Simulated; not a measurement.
# As2Li3Fe, r2SCAN: a self-consistent calculation at fixed positions

Program: an electronic-structure code (development build), plane waves with its own PAW datasets. The cell is a crystal's, with a point defect. It was generated, and needn't be a real material.

## Input

Lengths are in Å, energies in eV and positions fractional. Keys for the starting density, mixing and convergence are left out.

```yaml
crystal:
  lattice:
    - [3.815884, -0.16905, -0.046294]
    - [-0.16905, 3.7954, -0.091116]
    - [-0.076794, -0.151148, 6.998397]
  atoms:
    - { symbol: As, position: [0.021498, 0.520945, 0.788001] }
    - { symbol: As, position: [0.486993, 0.977137, 0.221871] }
    - { symbol: Li, position: [0.997897, 0.489034, 0.35459] }
    - { symbol: Li, position: [0.500012, 0.991071, 0.642899] }
    - { symbol: Li, position: [0.983746, 0.013099, 0.002677] }
    - { symbol: Fe, position: [0.512108, 0.487586, 0.997459] }
kpoints:
  mp_grid: { grid: [5, 5, 3], shift: [0.0, 0.5, 0.0] }
magnetization:
  spin_polarized: false
scf:
  occupations: { method: cold, width: 0.0101 }
  lower_state_search: "off"
hamiltonian:
  pseudopotentials: { kind: paw }
  xc: r2scan
basis:
  ecutwfc: 500
```

## Result

- Free energy: -14832.0946 eV per cell, -2472.0158 eV per atom (its zero depends on the PAW datasets)
- Energy extrapolated to zero smearing: -14832.0946 eV per cell
- Valence electrons: 55
- k-points at the start of the run: 38
- Spin: not polarised

Electrons near each atom are the smooth valence density's integral over a sphere (radii in Å: As 1.40, Li 1.40, Fe 1.40). The spheres may overlap, only waves up to 11 Å⁻¹ are summed, and the values aren't ionic charges.

| Atom | Electrons |
|---|---|
| As 1 | 14.20 |
| As 2 | 14.16 |
| Li 3 | 2.53 |
| Li 4 | 2.52 |
| Li 5 | 3.33 |
| Fe 6 | 15.72 |

Long-wave Fourier components of the smooth valence density, as its integral over the cell times exp(-iG·r), in electrons:

| h k l | d, Å | Re | Im |
|---|---|---|---|
| 0 0 1 | 6.991 | 20.1 | -0.02 |
| 1 0 0 | 3.804 | -10.7 | -1.28 |
| 0 1 0 | 3.781 | -10.6 | 1.97 |
| 0 0 2 | 3.495 | -6.83 | 1.58 |
| 0 1 -1 | 3.394 | -10.8 | 17.8 |
| 1 0 -1 | 3.378 | -10.0 | -17.2 |
| 1 0 1 | 3.305 | -8.84 | 18.2 |
| 0 1 1 | 3.262 | -10.7 | -18.3 |
| 1 -1 0 | 2.810 | -10.1 | -0.50 |
| 0 1 -2 | 2.629 | -9.22 | 7.73 |
| 1 -1 1 | 2.622 | 11.0 | -1.03 |
| 1 0 -2 | 2.608 | -8.49 | -7.41 |
| 1 -1 -1 | 2.593 | 9.85 | -1.51 |
| 1 1 0 | 2.569 | -8.65 | 0.17 |

This state isn't known to be the ground state.
